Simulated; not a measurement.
# Si4Ir2Cl2, a composed functional: a self-consistent calculation at fixed positions

Program: an electronic-structure code (development build), plane waves with its own PAW datasets. The cell is a known structure type with other elements put in, then strained and with its atoms displaced. It was generated, and needn't be a real material.

## Input

Lengths are in Å, energies in eV and positions fractional. Keys for the starting density, mixing and convergence are left out.

```yaml
crystal:
  lattice:
    - [3.512622, 6.4e-05, -0.003543]
    - [1.756216, -5.18526, 0.007752]
    - [0.007732, 0.014082, -7.67943]
  atoms:
    - { symbol: Si, position: [0.622946, 0.779301, 0.949961] }
    - { symbol: Si, position: [0.381074, 0.228567, 0.454908] }
    - { symbol: Si, position: [0.41146, 0.216479, 0.048607] }
    - { symbol: Si, position: [0.621485, 0.777099, 0.549841] }
    - { symbol: Ir, position: [0.068633, 0.827133, 0.758516] }
    - { symbol: Ir, position: [0.941017, 0.163211, 0.252294] }
    - { symbol: Cl, position: [0.821921, 0.329138, 0.75148] }
    - { symbol: Cl, position: [0.162074, 0.680287, 0.248569] }
kpoints:
  mp_grid: { grid: [3, 2, 1], shift: [0, 0, 0] }
magnetization:
  spin_polarized: false
scf:
  occupations: { method: fermi_dirac }
hamiltonian:
  pseudopotentials: { kind: paw }
  xc:
    exchange: hjs_pbesol
    correlation: pbesol
    exx: { coeff: 0.21, omega: 0.209 }
basis:
  ecutwfc: 420
```

## Result

The hybrid ran on the mesh above. Its free energy and density were then corrected to a 5×4×3 mesh, by adding the change that a PBEsol run showed between the two meshes.

- Free energy: -28289.2774 eV per cell, -3536.1597 eV per atom (its zero depends on the PAW datasets)
- Valence electrons: 64
- k-points at the start of the run: 4
- Spin: not polarised

Electrons near each atom are the smooth valence density's integral over a sphere (radii in Å: Si 1.40, Ir 1.40, Cl 1.28). The spheres may overlap, only waves up to 11 Å⁻¹ are summed, and the values aren't ionic charges.

| Atom | Electrons |
|---|---|
| Si 1 | 3.58 |
| Si 2 | 3.37 |
| Si 3 | 3.39 |
| Si 4 | 3.33 |
| Ir 5 | 16.30 |
| Ir 6 | 16.25 |
| Cl 7 | 6.17 |
| Cl 8 | 6.19 |

Long-wave Fourier components of the smooth valence density, as its integral over the cell times exp(-iG·r), in electrons:

| h k l | d, Å | Re | Im |
|---|---|---|---|
| 0 0 1 | 7.679 | 0.71 | 0.10 |
| 0 1 0 | 5.185 | 10.7 | 0.57 |
| 0 1 -1 | 4.305 | 16.6 | 1.75 |
| 0 1 1 | 4.290 | -15.9 | -0.10 |
| 0 0 2 | 3.840 | -27.6 | 1.62 |
| 1 0 0 | 3.327 | 20.0 | -0.16 |
| 1 1 0 | 3.327 | 17.8 | 0.35 |
| 0 1 -2 | 3.091 | -5.31 | -1.03 |
| 0 1 2 | 3.080 | -6.61 | 0.21 |
| 1 0 1 | 3.056 | 1.17 | -0.64 |
| 1 1 1 | 3.054 | -5.43 | 0.55 |
| 1 1 -1 | 3.052 | 6.25 | 0.51 |
| 1 0 -1 | 3.049 | -0.62 | 0.40 |
| 0 2 0 | 2.593 | -14.3 | -0.34 |

This state isn't known to be the ground state.
